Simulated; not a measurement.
# Cu2Yb2As4, r2SCAN: a self-consistent calculation at fixed positions

Program: an electronic-structure code (development build), plane waves with its own PAW datasets. The cell matches entry 1536173 of the Crystallography Open Database, at 1.050 times its volume per atom.

## Input

Lengths are in Å, energies in eV and positions fractional. Keys for the starting density, mixing and convergence are left out.

```yaml
crystal:
  lattice:
    - [3.90498298, 0.0, 0.0]
    - [0.0, 3.90498298, 0.0]
    - [0.0, 0.0, 9.90271973]
  atoms:
    - { symbol: Cu, position: [0.75, 0.25, 0.5], spin: 1.0 }
    - { symbol: Cu, position: [0.25, 0.75, 0.5], spin: -1.0 }
    - { symbol: Yb, position: [0.25, 0.25, 0.23624], spin: 1.0 }
    - { symbol: Yb, position: [0.75, 0.75, 0.76376], spin: -1.0 }
    - { symbol: As, position: [0.75, 0.25, 0.0], spin: 0.0 }
    - { symbol: As, position: [0.25, 0.75, 0.0], spin: 0.0 }
    - { symbol: As, position: [0.75, 0.75, 0.33484], spin: 0.0 }
    - { symbol: As, position: [0.25, 0.25, 0.66516], spin: 0.0 }
kpoints:
  mp_grid: { grid: [5, 5, 2], shift: [0.5, 0.5, 0.5] }
magnetization:
  spin_polarized: true
scf:
  occupations: { method: fermi_dirac }
hamiltonian:
  pseudopotentials: { kind: paw }
  xc: r2scan
basis:
  ecutwfc: 500
```

## Result

- Free energy: -60338.7309 eV per cell, -7542.3414 eV per atom (its zero depends on the PAW datasets)
- Energy extrapolated to zero smearing: -60338.6025 eV per cell
- Valence electrons: 146
- k-points at the start of the run: 9
- Spin: collinear
- Total spin moment of the cell: about 0.0 μB

Electrons near each atom are the smooth valence density's integral over a sphere (radii in Å: Cu 1.40, Yb 1.40, As 1.40). The spheres may overlap, only waves up to 11 Å⁻¹ are summed, and the values aren't ionic charges. The spin moments are the program's own, from other spheres that don't overlap.

| Atom | Electrons | Spin moment, μB |
|---|---|---|
| Cu 1 | 18.61 | 0.00 |
| Cu 2 | 18.61 | 0.00 |
| Yb 3 | 22.02 | 0.28 |
| Yb 4 | 22.02 | -0.28 |
| As 5 | 14.02 | 0.00 |
| As 6 | 14.02 | 0.00 |
| As 7 | 14.31 | 0.01 |
| As 8 | 14.31 | -0.01 |

Long-wave Fourier components of the smooth valence density, as its integral over the cell times exp(-iG·r), in electrons:

| h k l | d, Å | Re | Im |
|---|---|---|---|
| 0 0 1 | 9.903 | -18.9 | 0.00 |
| 0 0 2 | 4.951 | 7.04 | 0.00 |
| 0 1 1 | 3.633 | -16.6 | 0.00 |
| 0 1 -1 | 3.633 | 16.6 | 0.00 |
| 1 0 1 | 3.633 | -16.6 | 0.00 |
| 1 0 -1 | 3.633 | 16.6 | 0.00 |
| 0 0 3 | 3.301 | 3.33 | 0.00 |
| 0 1 2 | 3.066 | -23.6 | 0.00 |
| 0 1 -2 | 3.066 | 23.6 | 0.00 |
| 1 0 2 | 3.066 | -23.6 | 0.00 |
| 1 0 -2 | 3.066 | 23.6 | 0.00 |
| 1 1 0 | 2.761 | -3.05 | 0.00 |
| 1 -1 0 | 2.761 | 3.05 | 0.00 |
| 1 1 1 | 2.660 | -2.22 | 0.00 |

This state isn't known to be the ground state.
